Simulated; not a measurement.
# NpO2, r2SCAN +U with spin-orbit coupling: a self-consistent calculation at fixed positions

Program: an electronic-structure code (development build), plane waves with its own PAW datasets. The cell is a known structure type with other elements put in, at an estimated volume. It was generated, and needn't be a real material.

## Input

Lengths are in Å, energies in eV and positions fractional. Keys for the starting density, mixing and convergence are left out.

```yaml
crystal:
  lattice:
    - [0.0, 2.73120114, 2.73120114]
    - [2.73120114, 0.0, 2.73120114]
    - [2.73120114, 2.73120114, 0.0]
  atoms:
    - { symbol: Np, position: [0.0, 0.0, 0.0] }
    - { symbol: O, position: [0.25, 0.25, 0.25] }
    - { symbol: O, position: [0.75, 0.75, 0.75] }
kpoints:
  mp_grid: { grid: [6, 6, 6], shift: [0.0, 0.0, 0.0] }
magnetization:
  noncollinear: true
  spin_orbit: true
scf:
  occupations: { method: fermi_dirac, width: 0.0195 }
hamiltonian:
  pseudopotentials: { kind: paw_fr }
  xc: r2scan
  hubbard:
    projectors: all-electron-ortho-atomic
    sites: [{ species: Np, l: f, u_eff: 5.1 }]
basis:
  ecutwfc: 500
```

## Result

- Free energy: -15681.9579 eV per cell, -5227.3193 eV per atom (its zero depends on the PAW datasets)
- Energy extrapolated to zero smearing: -15681.9563 eV per cell
- Valence electrons: 27
- k-points at the start of the run: 112 (the crystal's symmetry wasn't imposed)
- Spin: spinor wavefunctions, with every site's spin moment under 0.01 μB

Electrons near each atom are the smooth valence density's integral over a sphere (radii in Å: Np 1.40, O 0.95). The spheres may overlap, only waves up to 11 Å⁻¹ are summed, and the values aren't ionic charges.

| Atom | Electrons |
|---|---|
| Np 1 | 11.93 |
| O 2 | 5.78 |
| O 3 | 5.78 |

Eigenvalues of the Hubbard occupation matrices (spin and orbital together):

- Np 1 5f: 0.03 0.03 0.03 0.03 0.03 0.03 0.03 0.03 0.11 0.11 0.59 0.59 0.99 0.99

Long-wave Fourier components of the smooth valence density, as the integral over the cell of the density times exp(-iG·r), in electrons:

| h k l | d, Å | Re | Im |
|---|---|---|---|
| 0 0 1 | 3.154 | 6.92 | 0.00 |
| 0 1 0 | 3.154 | 6.91 | 0.00 |
| 1 0 0 | 3.154 | 6.92 | 0.00 |
| 1 1 1 | 3.154 | 6.92 | 0.00 |
| 0 1 1 | 2.731 | -2.97 | 0.00 |
| 1 0 1 | 2.731 | -2.97 | 0.00 |
| 1 1 0 | 2.731 | -2.97 | 0.00 |
| 0 1 -1 | 1.931 | 8.38 | 0.00 |
| 1 0 -1 | 1.931 | 8.39 | 0.00 |
| 1 1 2 | 1.931 | 8.39 | 0.00 |
| 1 -1 0 | 1.931 | 8.38 | 0.00 |
| 1 2 1 | 1.931 | 8.38 | 0.00 |
| 2 1 1 | 1.931 | 8.39 | 0.00 |
| 0 1 2 | 1.647 | 1.42 | 0.00 |

A later search on this cell and these settings reached a lower state, so the state above isn't the ground state. An open f shell has many self-consistent states, and a run often ends in a higher one.
